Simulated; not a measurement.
# O2Ho2Te, a composed functional: a self-consistent calculation at fixed positions

Program: an electronic-structure code (development build), plane waves with its own PAW datasets. The cell is a known structure type with other elements put in, then strained and with its atoms displaced. It was generated, and needn't be a real material.

## Input

Lengths are in Å, energies in eV and positions fractional. Keys for the starting density, mixing and convergence are left out.

```yaml
crystal:
  lattice:
    - [0.014266, 3.839985, -0.015109]
    - [3.960167, 0.014266, -0.020399]
    - [2.019499, 1.951037, -6.014706]
  atoms:
    - { symbol: O, position: [0.250786, 0.784538, 0.499623] }
    - { symbol: O, position: [0.755725, 0.243258, 0.513031] }
    - { symbol: Ho, position: [0.335729, 0.31649, 0.319756] }
    - { symbol: Ho, position: [0.647563, 0.671791, 0.684126] }
    - { symbol: Te, position: [0.005021, 0.005292, 0.007981] }
kpoints:
  mp_grid: { grid: [5, 5, 3], shift: [0.5, 0.0, 0.0] }
magnetization:
  spin_polarized: false
scf:
  occupations: { method: fermi_dirac }
  lower_state_search: "off"
hamiltonian:
  pseudopotentials: { kind: paw }
  xc: { exchange: slater, correlation: pbe }
basis:
  ecutwfc: 420
```

## Result

- Free energy: -29911.3426 eV per cell, -5982.2685 eV per atom (its zero depends on the PAW datasets)
- Energy extrapolated to zero smearing: -29910.7271 eV per cell
- Valence electrons: 70
- k-points at the start of the run: 38
- Spin: not polarised

Electrons near each atom are the smooth valence density's integral over a sphere (radii in Å: O 0.95, Ho 1.40, Te 1.40). The spheres may overlap, only waves up to 11 Å⁻¹ are summed, and the values aren't ionic charges.

| Atom | Electrons |
|---|---|
| O 1 | 5.67 |
| O 2 | 5.64 |
| Ho 3 | 19.18 |
| Ho 4 | 19.13 |
| Te 5 | 14.09 |

Long-wave Fourier components of the smooth valence density, as its integral over the cell times exp(-iG·r), in electrons:

| h k l | d, Å | Re | Im |
|---|---|---|---|
| 0 0 1 | 5.997 | -12.7 | -0.06 |
| 0 1 1 | 3.772 | -9.43 | -1.31 |
| 0 1 0 | 3.749 | -1.09 | -1.00 |
| 1 0 1 | 3.665 | -5.65 | -1.52 |
| 1 0 0 | 3.649 | -5.84 | -1.24 |
| 0 0 2 | 2.998 | 0.32 | -1.22 |
| 0 1 2 | 2.828 | 34.3 | -0.94 |
| 0 1 -1 | 2.799 | 33.0 | 1.47 |
| 1 0 2 | 2.780 | 34.9 | -0.52 |
| 1 1 1 | 2.767 | 25.6 | 2.21 |
| 1 0 -1 | 2.759 | 34.0 | 1.78 |
| 1 -1 0 | 2.747 | 25.4 | -0.15 |
| 1 1 2 | 2.525 | 7.84 | -3.26 |
| 1 1 0 | 2.500 | 3.70 | -2.39 |

This state isn't known to be the ground state.
